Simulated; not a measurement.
# Cl10Pa2, PBE: a self-consistent calculation at fixed positions

Program: an electronic-structure code (development build), plane waves with its own PAW datasets. The cell matches entry 2310374 of the Crystallography Open Database, at 1.025 times its volume per atom.

## Input

Lengths are in Å, energies in eV and positions fractional. Keys for the starting density, mixing and convergence are left out.

```yaml
crystal:
  lattice:
    - [4.017746, 5.721633, 0.0]
    - [4.017746, -5.721633, 0.0]
    - [2.238293, 0.0, -8.12607]
  atoms:
    - { symbol: Cl, position: [0.2885, 0.7115, 0.75] }
    - { symbol: Cl, position: [0.7115, 0.2885, 0.25] }
    - { symbol: Cl, position: [0.3818, 0.2544, 0.6635] }
    - { symbol: Cl, position: [0.7456, 0.6182, 0.8365] }
    - { symbol: Cl, position: [0.6182, 0.7456, 0.3365] }
    - { symbol: Cl, position: [0.2544, 0.3818, 0.1635] }
    - { symbol: Cl, position: [0.1234, 0.8654, 0.4376] }
    - { symbol: Cl, position: [0.1346, 0.8766, 0.0624] }
    - { symbol: Cl, position: [0.8766, 0.1346, 0.5624] }
    - { symbol: Cl, position: [0.8654, 0.1234, 0.9376] }
    - { symbol: Pa, position: [0.0717, 0.9283, 0.75] }
    - { symbol: Pa, position: [0.9283, 0.0717, 0.25] }
kpoints:
  mp_grid: { grid: [3, 3, 3], shift: [0.5, 0.5, 0.0] }
magnetization:
  spin_polarized: false
scf:
  occupations: { method: fermi_dirac }
  lower_state_search: "off"
hamiltonian:
  pseudopotentials: { kind: paw }
  xc: pbe
basis:
  ecutwfc: 420
```

## Result

- Free energy: -38112.7164 eV per cell, -3176.0597 eV per atom (its zero depends on the PAW datasets)
- Energy extrapolated to zero smearing: -38112.7164 eV per cell
- Valence electrons: 96
- k-points at the start of the run: 10
- Spin: not polarised

Electrons near each atom are the smooth valence density's integral over a sphere (radii in Å: Cl 1.28, Pa 1.40). The spheres may overlap, only waves up to 11 Å⁻¹ are summed, and the values aren't ionic charges.

| Atom | Electrons |
|---|---|
| Cl 1 | 6.24 |
| Cl 2 | 6.24 |
| Cl 3 | 6.23 |
| Cl 4 | 6.23 |
| Cl 5 | 6.23 |
| Cl 6 | 6.23 |
| Cl 7 | 6.24 |
| Cl 8 | 6.24 |
| Cl 9 | 6.24 |
| Cl 10 | 6.24 |
| Pa 11 | 9.74 |
| Pa 12 | 9.74 |

Long-wave Fourier components of the smooth valence density, as its integral over the cell times exp(-iG·r), in electrons:

| h k l | d, Å | Re | Im |
|---|---|---|---|
| 1 0 0 | 6.415 | 22.3 | 0.00 |
| 0 1 0 | 6.415 | 22.3 | 0.00 |
| 1 -1 0 | 5.722 | 16.1 | 0.00 |
| 0 1 1 | 5.679 | -13.4 | 0.00 |
| 1 0 1 | 5.679 | 13.4 | 0.00 |
| 1 -1 1 | 4.678 | 12.7 | 0.00 |
| 1 -1 -1 | 4.678 | -12.7 | 0.00 |
| 1 0 -1 | 4.570 | -5.09 | 0.00 |
| 0 1 -1 | 4.570 | 5.09 | 0.00 |
| 0 0 2 | 4.063 | -19.0 | 0.00 |
| 1 1 0 | 3.873 | 28.5 | 0.00 |
| 0 1 2 | 3.835 | -11.4 | 0.00 |
| 1 0 2 | 3.835 | -11.4 | 0.00 |
| 1 -2 0 | 3.422 | -6.91 | 0.00 |

This state isn't known to be the ground state.
